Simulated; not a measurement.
# Si6C6, PBE: a self-consistent calculation at fixed positions

Program: an electronic-structure code (development build), plane waves with its own PAW datasets. The cell is strained, with displaced atoms. It was generated, and needn't be a real material.

## Input

Lengths are in Å, energies in eV and positions fractional. Keys for the starting density, mixing and convergence are left out.

```yaml
crystal:
  lattice:
    - [1.537061, 2.66703, 0.021122]
    - [-1.550723, 2.674917, 0.018647]
    - [0.012151, 0.112718, 15.061011]
  atoms:
    - { symbol: Si, position: [0.99695, 0.001326, 0.000794] }
    - { symbol: Si, position: [0.046362, 0.924153, 0.499148] }
    - { symbol: Si, position: [0.319619, 0.386333, 0.165971] }
    - { symbol: Si, position: [0.734917, 0.595303, 0.668624] }
    - { symbol: Si, position: [0.768159, 0.619328, 0.328333] }
    - { symbol: Si, position: [0.405627, 0.26813, 0.822622] }
    - { symbol: C, position: [0.351879, 0.380782, 0.038716] }
    - { symbol: C, position: [0.676504, 0.684872, 0.538425] }
    - { symbol: C, position: [0.613969, 0.770205, 0.210075] }
    - { symbol: C, position: [0.336989, 0.30969, 0.707501] }
    - { symbol: C, position: [0.970682, 0.997767, 0.369396] }
    - { symbol: C, position: [0.951295, 0.010067, 0.868903] }
kpoints:
  mp_grid: { grid: [7, 7, 2], shift: [0.0, 0.0, 0.0] }
magnetization:
  spin_polarized: false
scf:
  occupations: { method: fermi_dirac }
  lower_state_search: "off"
hamiltonian:
  pseudopotentials: { kind: paw }
  xc: pbe
basis:
  ecutwfc: 420
```

## Result

- Free energy: -5318.8493 eV per cell, -443.2374 eV per atom (its zero depends on the PAW datasets)
- Energy extrapolated to zero smearing: -5318.8462 eV per cell
- Valence electrons: 48
- k-points at the start of the run: 50
- Spin: not polarised

Electrons near each atom are the smooth valence density's integral over a sphere (radii in Å: Si 1.40, C 1.06). The spheres may overlap, only waves up to 11 Å⁻¹ are summed, and the values aren't ionic charges.

| Atom | Electrons |
|---|---|
| Si 1 | 4.48 |
| Si 2 | 4.54 |
| Si 3 | 4.47 |
| Si 4 | 4.52 |
| Si 5 | 4.75 |
| Si 6 | 4.89 |
| C 7 | 4.29 |
| C 8 | 4.26 |
| C 9 | 4.27 |
| C 10 | 4.41 |
| C 11 | 4.27 |
| C 12 | 4.22 |

Long-wave Fourier components of the smooth valence density, as its integral over the cell times exp(-iG·r), in electrons:

| h k l | d, Å | Re | Im |
|---|---|---|---|
| 0 0 1 | 15.060 | -0.13 | 0.04 |
| 0 0 2 | 7.530 | -1.00 | 0.04 |
| 0 0 3 | 5.020 | 0.07 | -0.35 |
| 0 0 4 | 3.765 | 1.08 | -0.98 |
| 0 0 5 | 3.012 | 0.02 | -0.10 |
| 0 1 0 | 2.679 | 1.02 | 0.57 |
| 1 1 0 | 2.671 | -0.37 | 2.25 |
| 1 0 0 | 2.667 | -0.40 | 1.07 |
| 0 1 1 | 2.640 | 3.54 | -4.30 |
| 1 1 1 | 2.636 | -0.85 | 3.98 |
| 0 1 -1 | 2.635 | -3.99 | -3.08 |
| 1 0 1 | 2.631 | 1.17 | -3.31 |
| 1 1 -1 | 2.623 | 3.38 | 3.92 |
| 1 0 -1 | 2.622 | -2.80 | -3.64 |

This state isn't known to be the ground state.
